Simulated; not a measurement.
# As2Te2Zn2, a composed functional: a self-consistent calculation at fixed positions

Program: an electronic-structure code (development build), plane waves with its own PAW datasets. The cell is a known structure type with other elements put in, then strained and with its atoms displaced. It was generated, and needn't be a real material.

## Input

Lengths are in Å, energies in eV and positions fractional. Keys for the starting density, mixing and convergence are left out.

```yaml
crystal:
  lattice:
    - [-0.032586, 3.909815, -0.021562]
    - [3.94774, -0.032586, -0.010569]
    - [1.979561, 1.983465, -7.882859]
  atoms:
    - { symbol: As, position: [0.452688, 0.95385, 0.065892] }
    - { symbol: As, position: [0.929277, 0.469784, 0.995477] }
    - { symbol: Te, position: [0.145102, 0.252336, 0.386348] }
    - { symbol: Te, position: [0.740354, 0.653792, 0.601469] }
    - { symbol: Zn, position: [0.08222, 0.120523, 0.769697] }
    - { symbol: Zn, position: [0.89236, 0.946254, 0.194487] }
kpoints:
  mp_grid: { grid: [5, 5, 3], shift: [0.5, 0.0, 0.5] }
magnetization:
  spin_polarized: false
scf:
  occupations: { method: gaussian, width: 0.048 }
  lower_state_search: "off"
hamiltonian:
  pseudopotentials: { kind: paw }
  xc:
    exchange: { pbe: { weight: 1.0, kappa: 1.231, mu: 0.2649 } }
    correlation: pbesol
basis:
  ecutwfc: 420
```

## Result

- Free energy: -30550.6349 eV per cell, -5091.7725 eV per atom (its zero depends on the PAW datasets)
- Energy extrapolated to zero smearing: -30550.6335 eV per cell
- Valence electrons: 86
- k-points at the start of the run: 38
- Spin: not polarised

Electrons near each atom are the smooth valence density's integral over a sphere (radii in Å: As 1.40, Te 1.40, Zn 1.40). The spheres may overlap, only waves up to 11 Å⁻¹ are summed, and the values aren't ionic charges.

| Atom | Electrons |
|---|---|
| As 1 | 14.34 |
| As 2 | 14.14 |
| Te 3 | 14.18 |
| Te 4 | 14.12 |
| Zn 5 | 11.17 |
| Zn 6 | 11.97 |

Long-wave Fourier components of the smooth valence density, as its integral over the cell times exp(-iG·r), in electrons:

| h k l | d, Å | Re | Im |
|---|---|---|---|
| 0 0 1 | 7.866 | 9.29 | -5.49 |
| 0 0 2 | 3.933 | 7.85 | -11.3 |
| 0 1 1 | 3.834 | 5.85 | -7.88 |
| 0 1 0 | 3.824 | 8.94 | -4.24 |
| 1 0 1 | 3.804 | -4.48 | 2.06 |
| 1 0 0 | 3.784 | 21.0 | 5.11 |
| 0 1 2 | 3.162 | 5.65 | -1.85 |
| 1 0 2 | 3.151 | 9.77 | 15.9 |
| 0 1 -1 | 3.145 | 8.49 | 10.9 |
| 1 0 -1 | 3.117 | 2.35 | -0.12 |
| 1 -1 0 | 2.801 | 11.0 | 3.11 |
| 1 1 1 | 2.755 | 9.35 | 0.91 |
| 1 -1 1 | 2.642 | -17.8 | 2.34 |
| 1 -1 -1 | 2.635 | -31.0 | -5.71 |

This state isn't known to be the ground state.
